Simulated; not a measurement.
# CoRb2F6, r2SCAN +U: a self-consistent calculation at fixed positions

Program: an electronic-structure code (development build), plane waves with its own PAW datasets. The cell is a known structure type with other elements put in, at an estimated volume. It was generated, and needn't be a real material.

## Input

Lengths are in Å, energies in eV and positions fractional. Keys for the starting density, mixing and convergence are left out.

```yaml
crystal:
  lattice:
    - [0.0, 4.27113098, 4.27113098]
    - [4.27113098, 0.0, 4.27113098]
    - [4.27113098, 4.27113098, 0.0]
  atoms:
    - { symbol: Co, position: [0.0, 0.0, 0.0], spin: 5.0 }
    - { symbol: Rb, position: [0.25, 0.25, 0.25] }
    - { symbol: Rb, position: [0.75, 0.75, 0.75] }
    - { symbol: F, position: [0.779301786, 0.220698214, 0.220698214] }
    - { symbol: F, position: [0.220698214, 0.779301786, 0.779301786] }
    - { symbol: F, position: [0.220698214, 0.779301786, 0.220698214] }
    - { symbol: F, position: [0.779301786, 0.220698214, 0.779301786] }
    - { symbol: F, position: [0.220698214, 0.220698214, 0.779301786] }
    - { symbol: F, position: [0.779301786, 0.779301786, 0.220698214] }
kpoints:
  mp_grid: { grid: [4, 4, 4], shift: [0.0, 0.0, 0.0] }
magnetization:
  spin_polarized: true
scf:
  occupations: { method: fermi_dirac, width: 0.0197 }
hamiltonian:
  pseudopotentials: { kind: paw }
  xc: r2scan
  hubbard:
    projectors: all-electron-ortho-atomic
    sites: [{ species: Co, l: d, u_eff: 1.54 }]
basis:
  ecutwfc: 500
```

## Result

- Free energy: -16550.4258 eV per cell, -1838.9362 eV per atom (its zero depends on the PAW datasets)
- Energy extrapolated to zero smearing: -16550.4258 eV per cell
- Valence electrons: 77
- k-points at the start of the run: 36 (the crystal's symmetry wasn't imposed)
- Spin: collinear
- Total spin moment of the cell: about 1.0 μB

Electrons near each atom are the smooth valence density's integral over a sphere (radii in Å: Co 1.39, Rb 1.40, F 0.96). The spheres may overlap, only waves up to 11 Å⁻¹ are summed, and the values aren't ionic charges. The spin moments are the program's own, from other spheres that don't overlap.

| Atom | Electrons | Spin moment, μB |
|---|---|---|
| Co 1 | 17.48 | 1.04 |
| Rb 2 | 7.47 | 0.00 |
| Rb 3 | 7.47 | 0.00 |
| F 4 | 6.67 | -0.02 |
| F 5 | 6.67 | -0.02 |
| F 6 | 6.67 | -0.02 |
| F 7 | 6.67 | -0.02 |
| F 8 | 6.67 | -0.02 |
| F 9 | 6.67 | -0.02 |

Eigenvalues of the Hubbard occupation matrices (spin up; spin down):

- Co 1 3d: 0.49 0.49 1.00 1.00 1.00; 0.17 0.36 0.36 1.00 1.00

Long-wave Fourier components of the smooth valence density, as its integral over the cell times exp(-iG·r), in electrons:

| h k l | d, Å | Re | Im |
|---|---|---|---|
| 0 0 1 | 4.932 | 21.6 | 0.00 |
| 0 1 0 | 4.932 | 21.6 | 0.00 |
| 1 0 0 | 4.932 | 21.7 | 0.00 |
| 1 1 1 | 4.932 | 21.6 | 0.00 |
| 0 1 1 | 4.271 | 15.6 | 0.00 |
| 1 0 1 | 4.271 | 15.6 | 0.00 |
| 1 1 0 | 4.271 | 15.6 | 0.00 |
| 0 1 -1 | 3.020 | 11.1 | 0.00 |
| 1 0 -1 | 3.020 | 11.1 | 0.00 |
| 1 1 2 | 3.020 | 11.1 | 0.00 |
| 1 2 1 | 3.020 | 11.1 | 0.00 |
| 1 -1 0 | 3.020 | 11.1 | 0.00 |
| 2 1 1 | 3.020 | 11.1 | 0.00 |
| 0 1 2 | 2.576 | 9.65 | 0.00 |

This state isn't known to be the ground state.
